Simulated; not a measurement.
# NaBeH3Zn2Si, r2SCAN: a self-consistent calculation at fixed positions

Program: an electronic-structure code (development build), plane waves with its own PAW datasets. The cell is a stack of two films. It was generated, and needn't be a real material.

## Input

Lengths are in Å, energies in eV and positions fractional. Keys for the starting density, mixing and convergence are left out.

```yaml
crystal:
  lattice:
    - [4.480361, -0.023789, -0.020011]
    - [-2.260782, 3.885865, -0.003777]
    - [-0.027971, -0.022244, 6.272263]
  atoms:
    - { symbol: Na, position: [0.784259, 0.286614, 0.094932] }
    - { symbol: Be, position: [0.442933, 0.637193, 0.232761] }
    - { symbol: H, position: [0.302938, 0.821906, 0.054629] }
    - { symbol: H, position: [0.78466, 0.842553, 0.072205] }
    - { symbol: H, position: [0.241041, 0.276171, 0.078223] }
    - { symbol: Zn, position: [0.707086, 0.908096, 0.807982] }
    - { symbol: Zn, position: [0.285382, 0.18408, 0.547764] }
    - { symbol: Si, position: [0.929902, 0.457273, 0.681529] }
kpoints:
  mp_grid: { grid: [5, 5, 3], shift: [0.0, 0.0, 0.5] }
magnetization:
  spin_polarized: false
scf:
  occupations: { method: fermi_dirac }
  lower_state_search: "off"
hamiltonian:
  pseudopotentials: { kind: paw }
  xc: r2scan
basis:
  ecutwfc: 500
```

## Result

- Free energy: -8915.9228 eV per cell, -1114.4904 eV per atom (its zero depends on the PAW datasets)
- Energy extrapolated to zero smearing: -8915.8953 eV per cell
- Valence electrons: 42
- k-points at the start of the run: 38
- Spin: not polarised

Electrons near each atom are the smooth valence density's integral over a sphere (radii in Å: Na 1.40, Be 1.31, H 0.66, Zn 1.40, Si 1.40). The spheres may overlap, only waves up to 11 Å⁻¹ are summed, and the values aren't ionic charges.

| Atom | Electrons |
|---|---|
| Na 1 | 8.58 |
| Be 2 | 1.63 |
| H 3 | 0.64 |
| H 4 | 0.69 |
| H 5 | 0.62 |
| Zn 6 | 11.31 |
| Zn 7 | 11.05 |
| Si 8 | 3.17 |

Long-wave Fourier components of the smooth valence density, as its integral over the cell times exp(-iG·r), in electrons:

| h k l | d, Å | Re | Im |
|---|---|---|---|
| 0 0 1 | 6.272 | 1.81 | 8.83 |
| 1 -1 0 | 3.896 | 2.43 | 4.17 |
| 0 1 0 | 3.874 | 8.38 | -9.93 |
| 1 0 0 | 3.861 | -2.22 | 6.60 |
| 1 -1 -1 | 3.316 | -4.95 | 1.87 |
| 0 1 -1 | 3.306 | 3.94 | -3.18 |
| 1 0 -1 | 3.304 | 4.37 | 17.8 |
| 1 -1 1 | 3.304 | -15.8 | 15.1 |
| 0 1 1 | 3.285 | -5.89 | 12.6 |
| 1 0 1 | 3.271 | -1.15 | 13.9 |
| 0 0 2 | 3.136 | 3.36 | -8.42 |
| 1 -1 -2 | 2.448 | 8.42 | -12.3 |
| 1 0 -2 | 2.448 | 4.05 | -7.89 |
| 0 1 -2 | 2.446 | 9.64 | -14.1 |

This state isn't known to be the ground state.
